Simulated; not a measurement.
# PrSi2Au2, PBE: a self-consistent calculation at fixed positions

Program: an electronic-structure code (development build), plane waves with its own PAW datasets. The cell is strained, with displaced atoms. It was generated, and needn't be a real material.

## Input

Lengths are in Å, energies in eV and positions fractional. Keys for the starting density, mixing and convergence are left out.

```yaml
crystal:
  lattice:
    - [0.006581, 4.292468, 0.001901]
    - [4.286026, 0.006581, -0.002077]
    - [2.148762, 2.147274, -5.054994]
  atoms:
    - { symbol: Pr, position: [0.03015, 0.990318, 0.011908] }
    - { symbol: Si, position: [0.412594, 0.393641, 0.197747] }
    - { symbol: Si, position: [0.543751, 0.579951, 0.816029] }
    - { symbol: Au, position: [0.752864, 0.236327, 0.496077] }
    - { symbol: Au, position: [0.23688, 0.753934, 0.470585] }
kpoints:
  mp_grid: { grid: [5, 5, 4], shift: [0.5, 0.0, 0.5] }
magnetization:
  spin_polarized: false
scf:
  occupations: { method: fermi_dirac }
  lower_state_search: "off"
hamiltonian:
  pseudopotentials: { kind: paw }
  xc: pbe
basis:
  ecutwfc: 420
```

## Result

- Free energy: -34506.0323 eV per cell, -6901.2065 eV per atom (its zero depends on the PAW datasets)
- Energy extrapolated to zero smearing: -34505.8189 eV per cell
- Valence electrons: 59
- k-points at the start of the run: 50
- Spin: not polarised

Electrons near each atom are the smooth valence density's integral over a sphere (radii in Å: Pr 1.40, Si 1.40, Au 1.40). The spheres may overlap, only waves up to 11 Å⁻¹ are summed, and the values aren't ionic charges.

| Atom | Electrons |
|---|---|
| Pr 1 | 10.46 |
| Si 2 | 3.93 |
| Si 3 | 3.78 |
| Au 4 | 17.95 |
| Au 5 | 17.98 |

Long-wave Fourier components of the smooth valence density, as its integral over the cell times exp(-iG·r), in electrons:

| h k l | d, Å | Re | Im |
|---|---|---|---|
| 0 0 1 | 5.055 | -20.1 | -4.09 |
| 1 0 0 | 3.952 | 5.42 | -1.94 |
| 1 0 1 | 3.950 | 1.00 | -2.85 |
| 0 1 1 | 3.947 | 5.19 | -0.15 |
| 0 1 0 | 3.945 | 5.99 | 0.25 |
| 1 1 1 | 3.038 | -15.6 | -4.72 |
| 1 -1 0 | 3.028 | -15.9 | -1.33 |
| 1 0 -1 | 2.652 | 5.08 | -0.59 |
| 0 1 2 | 2.650 | 2.61 | -0.94 |
| 1 0 2 | 2.650 | 8.94 | -0.47 |
| 0 1 -1 | 2.648 | 1.86 | 0.86 |
| 1 1 2 | 2.604 | 23.8 | 4.23 |
| 1 1 0 | 2.604 | 25.4 | 0.88 |
| 1 -1 -1 | 2.599 | 25.2 | -2.79 |

This state isn't known to be the ground state.
